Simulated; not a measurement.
# COH4, a composed functional: a self-consistent calculation at fixed positions

Program: an electronic-structure code (development build), plane waves with its own PAW datasets. The system is an isolated atom, molecule or cluster in a periodic box.

## Input

Lengths are in Å, energies in eV and positions fractional. Keys for the starting density, mixing and convergence are left out.

```yaml
crystal:
  lattice:
    - [11.520002, 0.0, 0.0]
    - [0.0, 10.653147, 0.0]
    - [0.0, 0.0, 10.900332]
  atoms:
    - { symbol: C, position: [0.470751342, 0.508803995, 0.505620692] }
    - { symbol: O, position: [0.535757149, 0.574649739, 0.413166836] }
    - { symbol: H, position: [0.526740926, 0.422753547, 0.535920617] }
    - { symbol: H, position: [0.460737626, 0.564047034, 0.586833164] }
    - { symbol: H, position: [0.390942248, 0.47049419, 0.478574205] }
    - { symbol: H, position: [0.609057752, 0.577246453, 0.420386271] }
kpoints:
  mp_grid: { grid: [1, 1, 1], shift: [0.0, 0.0, 0.0] }
magnetization:
  spin_polarized: false
scf:
  occupations: { method: fermi_dirac, width: 0.0199 }
  lower_state_search: "off"
hamiltonian:
  pseudopotentials: { kind: paw }
  xc: { exchange: r2scan, correlation: pbe }
basis:
  ecutwfc: 500
```

## Result

- Free energy: -883.7173 eV per cell, -147.2862 eV per atom (its zero depends on the PAW datasets)
- Energy extrapolated to zero smearing: -883.7173 eV per cell
- Valence electrons: 14
- k-points at the start of the run: 1
- Spin: not polarised

Electrons near each atom are the smooth valence density's integral over a sphere (radii in Å: C 1.06, O 0.95, H 0.66). The spheres may overlap, only waves up to 11 Å⁻¹ are summed, and the values aren't ionic charges.

| Atom | Electrons |
|---|---|
| C 1 | 4.70 |
| O 2 | 6.11 |
| H 3 | 0.81 |
| H 4 | 0.92 |
| H 5 | 0.94 |
| H 6 | 1.43 |

Long-wave Fourier components of the smooth valence density, as its integral over the cell times exp(-iG·r), in electrons:

| h k l | d, Å | Re | Im |
|---|---|---|---|
| 1 0 0 | 11.520 | -13.0 | 0.48 |
| 0 0 1 | 10.900 | -12.4 | -2.89 |
| 0 1 0 | 10.653 | -12.5 | 3.12 |
| 1 0 1 | 7.918 | 12.4 | 2.42 |
| 1 0 -1 | 7.918 | 10.5 | -2.93 |
| 1 1 0 | 7.821 | 10.9 | -3.23 |
| 1 -1 0 | 7.821 | 12.4 | 2.64 |
| 0 1 1 | 7.619 | 12.6 | -0.07 |
| 0 1 -1 | 7.619 | 9.63 | -5.02 |
| 1 1 1 | 6.355 | -11.9 | 0.68 |
| 1 1 -1 | 6.355 | -7.49 | 4.32 |
| 1 -1 1 | 6.355 | -10.3 | -5.05 |
| 1 -1 -1 | 6.355 | -11.5 | 0.46 |
| 2 0 0 | 5.760 | 10.4 | -0.99 |

This state isn't known to be the ground state.
